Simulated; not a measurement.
# Co4C2, r2SCAN: a self-consistent calculation at fixed positions

Program: an electronic-structure code (development build), plane waves with its own PAW datasets. The cell is a slab in vacuum. It was generated, and needn't be a real material.

## Input

Lengths are in Å, energies in eV and positions fractional. Keys for the starting density, mixing and convergence are left out.

```yaml
crystal:
  lattice:
    - [4.552119, 0.0, 0.0]
    - [0.097677, -2.91595, 0.0]
    - [0.0, 0.0, 16.694151]
  atoms:
    - { symbol: Co, position: [0.365203, 0.03919, 0.03449] }
    - { symbol: Co, position: [0.215859, 0.537099, 0.175372] }
    - { symbol: Co, position: [0.700233, 0.972388, 0.161699] }
    - { symbol: Co, position: [0.812178, 0.497365, 0.032994] }
    - { symbol: C, position: [0.991389, 0.971732, 0.247919] }
    - { symbol: C, position: [0.4965, 0.545338, 0.09826] }
kpoints:
  mp_grid: { grid: [4, 6, 1], shift: [0.0, 0.0, 0.0] }
magnetization:
  spin_polarized: false
scf:
  occupations: { method: fermi_dirac }
  lower_state_search: "off"
hamiltonian:
  pseudopotentials: { kind: paw }
  xc: r2scan
basis:
  ecutwfc: 500
```

## Result

- Free energy: -21020.1714 eV per cell, -3503.3619 eV per atom (its zero depends on the PAW datasets)
- Energy extrapolated to zero smearing: -21020.0058 eV per cell
- Valence electrons: 76
- k-points at the start of the run: 14
- Spin: not polarised

Electrons near each atom are the smooth valence density's integral over a sphere (radii in Å: Co 1.39, C 1.06). The spheres may overlap, only waves up to 11 Å⁻¹ are summed, and the values aren't ionic charges.

| Atom | Electrons |
|---|---|
| Co 1 | 16.94 |
| Co 2 | 16.93 |
| Co 3 | 17.04 |
| Co 4 | 16.73 |
| C 5 | 3.33 |
| C 6 | 4.29 |

Long-wave Fourier components of the smooth valence density, as its integral over the cell times exp(-iG·r), in electrons:

| h k l | d, Å | Re | Im |
|---|---|---|---|
| 0 0 1 | 16.694 | 52.5 | -42.6 |
| 0 0 2 | 8.347 | 10.3 | -44.6 |
| 0 0 3 | 5.565 | -6.77 | -17.2 |
| 1 0 0 | 4.550 | -5.63 | 2.35 |
| 1 0 1 | 4.389 | -7.82 | 4.12 |
| 1 0 -1 | 4.389 | -7.10 | 2.65 |
| 0 0 4 | 4.173 | 6.49 | 1.66 |
| 1 0 2 | 3.995 | -5.60 | 10.3 |
| 1 0 -2 | 3.995 | -8.95 | -1.50 |
| 1 0 3 | 3.522 | 3.23 | 10.8 |
| 1 0 -3 | 3.522 | -5.39 | -6.05 |
| 0 0 5 | 3.339 | 24.5 | -4.24 |
| 1 0 4 | 3.075 | 7.02 | 2.41 |
| 1 0 -4 | 3.075 | -0.17 | -5.54 |

This state isn't known to be the ground state.
